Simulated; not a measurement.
# KCrI6Cs2, r2SCAN: a self-consistent calculation at fixed positions

Program: an electronic-structure code (development build), plane waves with its own PAW datasets. The cell is a known structure type with other elements put in, then strained and with its atoms displaced. It was generated, and needn't be a real material.

## Input

Lengths are in Å, energies in eV and positions fractional. Keys for the starting density, mixing and convergence are left out.

```yaml
crystal:
  lattice:
    - [-0.043665, 5.493383, 5.417901]
    - [5.345906, 0.045019, 5.329217]
    - [5.503322, 5.562115, -0.112397]
  atoms:
    - { symbol: K, position: [0.502322, 0.489717, 0.503415] }
    - { symbol: Cr, position: [0.990955, 0.00539, 0.990179] }
    - { symbol: I, position: [0.794507, 0.206317, 0.215894] }
    - { symbol: I, position: [0.215164, 0.790139, 0.207912] }
    - { symbol: I, position: [0.213807, 0.789636, 0.78089] }
    - { symbol: I, position: [0.79323, 0.202887, 0.785611] }
    - { symbol: I, position: [0.221438, 0.204807, 0.788639] }
    - { symbol: I, position: [0.776878, 0.788601, 0.210248] }
    - { symbol: Cs, position: [0.25373, 0.24522, 0.249592] }
    - { symbol: Cs, position: [0.755498, 0.749395, 0.735525] }
kpoints:
  mp_grid: { grid: [3, 3, 3], shift: [0.0, 0.5, 0.5] }
magnetization:
  spin_polarized: false
scf:
  occupations: { method: fermi_dirac }
  lower_state_search: "off"
hamiltonian:
  pseudopotentials: { kind: paw }
  xc: r2scan
basis:
  ecutwfc: 500
```

## Result

- Free energy: -61469.0348 eV per cell, -6146.9035 eV per atom (its zero depends on the PAW datasets)
- Energy extrapolated to zero smearing: -61468.8633 eV per cell
- Valence electrons: 143
- k-points at the start of the run: 14
- Spin: not polarised

Electrons near each atom are the smooth valence density's integral over a sphere (radii in Å: K 1.40, Cr 1.40, I 1.40, Cs 1.40). The spheres may overlap, only waves up to 11 Å⁻¹ are summed, and the values aren't ionic charges.

| Atom | Electrons |
|---|---|
| K 1 | 7.92 |
| Cr 2 | 14.92 |
| I 3 | 15.35 |
| I 4 | 15.32 |
| I 5 | 15.36 |
| I 6 | 15.42 |
| I 7 | 15.36 |
| I 8 | 15.35 |
| Cs 9 | 6.70 |
| Cs 10 | 6.70 |

Long-wave Fourier components of the smooth valence density, as its integral over the cell times exp(-iG·r), in electrons:

| h k l | d, Å | Re | Im |
|---|---|---|---|
| 0 0 1 | 6.435 | 25.0 | 1.10 |
| 1 0 0 | 6.329 | 24.9 | 0.41 |
| 1 1 1 | 6.260 | 23.5 | 1.05 |
| 0 1 0 | 6.192 | 28.5 | -0.43 |
| 1 0 1 | 5.504 | 38.8 | 0.91 |
| 0 1 1 | 5.443 | 38.5 | 1.18 |
| 1 1 0 | 5.427 | 38.1 | -0.39 |
| 1 0 -1 | 3.916 | 5.96 | -1.08 |
| 1 1 2 | 3.911 | 5.78 | 2.23 |
| 0 1 -1 | 3.872 | 7.47 | -1.11 |
| 2 1 1 | 3.857 | 5.29 | 0.39 |
| 1 -1 0 | 3.831 | 7.47 | 1.57 |
| 1 2 1 | 3.774 | 6.19 | 1.17 |
| 1 0 2 | 3.346 | 0.61 | 2.08 |

This state isn't known to be the ground state.
